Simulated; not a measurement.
# As4Zn2Gd2, PBE +U: a self-consistent calculation at fixed positions

Program: an electronic-structure code (development build), plane waves with its own PAW datasets. The cell is a known structure type with other elements put in, then strained and with its atoms displaced. It was generated, and needn't be a real material.

## Input

Lengths are in Å, energies in eV and positions fractional. Keys for the starting density, mixing and convergence are left out.

```yaml
crystal:
  lattice:
    - [3.968424, -0.056119, 0.008627]
    - [-0.056119, 3.987112, -0.002185]
    - [0.02189, -0.005544, 9.957042]
  atoms:
    - { symbol: As, position: [0.298094, 0.250824, 0.642655] }
    - { symbol: As, position: [0.676764, 0.721479, 0.352865] }
    - { symbol: Zn, position: [0.710439, 0.233489, 0.516779] }
    - { symbol: Zn, position: [0.235419, 0.753999, 0.544557] }
    - { symbol: Gd, position: [0.25582, 0.274803, 0.202936] }
    - { symbol: Gd, position: [0.702583, 0.737896, 0.733227] }
    - { symbol: As, position: [0.749989, 0.230094, 0.987602] }
    - { symbol: As, position: [0.173879, 0.74116, 0.015491] }
kpoints:
  mp_grid: { grid: [5, 5, 2], shift: [0.5, 0.0, 0.5] }
magnetization:
  spin_polarized: true
scf:
  occupations: { method: fermi_dirac }
hamiltonian:
  pseudopotentials: { kind: paw }
  xc: pbe
  hubbard:
    projectors: all-electron-ortho-atomic
    sites: [{ species: Gd, l: f, u: 6.8, j: 0.82 }]
basis:
  ecutwfc: 420
```

## Result

- Free energy: -44728.0041 eV per cell, -5591.0005 eV per atom (its zero depends on the PAW datasets)
- Energy extrapolated to zero smearing: -44727.9448 eV per cell
- Valence electrons: 120
- k-points at the start of the run: 25
- Spin: collinear
- Total spin moment of the cell: about 14.7 μB

Electrons near each atom are the smooth valence density's integral over a sphere (radii in Å: As 1.40, Zn 1.40, Gd 1.40). The spheres may overlap, only waves up to 11 Å⁻¹ are summed, and the values aren't ionic charges. The spin moments are the program's own, from other spheres that don't overlap.

| Atom | Electrons | Spin moment, μB |
|---|---|---|
| As 1 | 14.91 | 0.00 |
| As 2 | 14.17 | -0.01 |
| Zn 3 | 11.86 | 0.01 |
| Zn 4 | 11.89 | 0.01 |
| Gd 5 | 15.82 | 7.04 |
| Gd 6 | 15.90 | 7.07 |
| As 7 | 14.06 | -0.03 |
| As 8 | 14.11 | -0.03 |

Long-wave Fourier components of the smooth valence density, as its integral over the cell times exp(-iG·r), in electrons:

| h k l | d, Å | Re | Im |
|---|---|---|---|
| 0 0 1 | 9.957 | -8.33 | 4.51 |
| 0 0 2 | 4.979 | 11.8 | -19.3 |
| 0 1 0 | 3.986 | -3.09 | 0.08 |
| 1 0 0 | 3.967 | -9.10 | -0.22 |
| 0 1 -1 | 3.702 | 5.69 | -6.98 |
| 0 1 1 | 3.699 | -4.87 | -1.34 |
| 1 0 1 | 3.691 | 5.29 | -5.24 |
| 1 0 -1 | 3.680 | 18.8 | -0.69 |
| 0 0 3 | 3.319 | 20.7 | 5.99 |
| 0 1 -2 | 3.113 | 21.6 | -2.68 |
| 0 1 2 | 3.110 | -12.7 | -3.89 |
| 1 0 2 | 3.109 | -19.9 | -0.79 |
| 1 0 -2 | 3.096 | 37.0 | 1.96 |
| 1 -1 0 | 2.852 | 3.42 | -1.72 |

This state isn't known to be the ground state.
